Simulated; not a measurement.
# Nb2Cu4, HSE06: a self-consistent calculation at fixed positions

Program: an electronic-structure code (development build), plane waves with its own PAW datasets. The cell is a known structure type with other elements put in, at an estimated volume. It was generated, and needn't be a real material.

## Input

Lengths are in Å, energies in eV and positions fractional. Keys for the starting density, mixing and convergence are left out.

```yaml
crystal:
  lattice:
    - [0.0, 3.550735, 3.550735]
    - [3.550735, 0.0, 3.550735]
    - [3.550735, 3.550735, 0.0]
  atoms:
    - { symbol: Nb, position: [0.0, 0.0, 0.0], spin: 1.0 }
    - { symbol: Nb, position: [0.25, 0.25, 0.25], spin: 1.0 }
    - { symbol: Cu, position: [0.625, 0.625, 0.625], spin: 1.0 }
    - { symbol: Cu, position: [0.125, 0.625, 0.625], spin: 1.0 }
    - { symbol: Cu, position: [0.625, 0.625, 0.125], spin: 1.0 }
    - { symbol: Cu, position: [0.625, 0.125, 0.625], spin: 1.0 }
kpoints:
  mp_grid: { grid: [3, 3, 3], shift: [0, 0, 0] }
magnetization:
  spin_polarized: true
scf:
  occupations: { method: fermi_dirac }
hamiltonian:
  pseudopotentials: { kind: paw }
  xc: hse06
basis:
  ecutwfc: 420
```

## Result

The hybrid ran on the mesh above. Its free energy and density were then corrected to a 5×5×5 mesh, by adding the change that a PBE run showed between the two meshes.

- Free energy: -35604.0972 eV per cell, -5934.0162 eV per atom (its zero depends on the PAW datasets)
- Valence electrons: 102
- k-points at the start of the run: 4
- Spin: collinear
- Total spin moment of the cell: about 3.0 μB

Electrons near each atom are the smooth valence density's integral over a sphere (radii in Å: Nb 1.40, Cu 1.40). The spheres may overlap, only waves up to 11 Å⁻¹ are summed, and the values aren't ionic charges. The spin moments are the program's own, from other spheres that don't overlap.

| Atom | Electrons | Spin moment, μB |
|---|---|---|
| Nb 1 | 10.89 | 0.97 |
| Nb 2 | 10.89 | 0.97 |
| Cu 3 | 18.78 | 0.08 |
| Cu 4 | 18.78 | 0.08 |
| Cu 5 | 18.78 | 0.08 |
| Cu 6 | 18.78 | 0.08 |

Long-wave Fourier components of the smooth valence density, as its integral over the cell times exp(-iG·r), in electrons:

| h k l | d, Å | Re | Im |
|---|---|---|---|
| 0 0 1 | 4.100 | -14.3 | 14.3 |
| 0 1 0 | 4.100 | -14.3 | 14.3 |
| 1 0 0 | 4.100 | -14.3 | 14.3 |
| 1 1 1 | 4.100 | -14.3 | -14.3 |
| 0 1 -1 | 2.511 | 10.6 | 0.00 |
| 1 0 -1 | 2.511 | 10.6 | 0.00 |
| 1 1 2 | 2.511 | 10.6 | 0.00 |
| 1 2 1 | 2.511 | 10.6 | 0.00 |
| 1 -1 0 | 2.511 | 10.6 | 0.00 |
| 2 1 1 | 2.511 | 10.6 | 0.00 |
| 0 1 2 | 2.141 | 21.1 | 21.1 |
| 0 2 1 | 2.141 | 21.1 | 21.1 |
| 1 0 2 | 2.141 | 21.1 | 21.1 |
| 1 1 -1 | 2.141 | 21.1 | -21.1 |

This state isn't known to be the ground state.
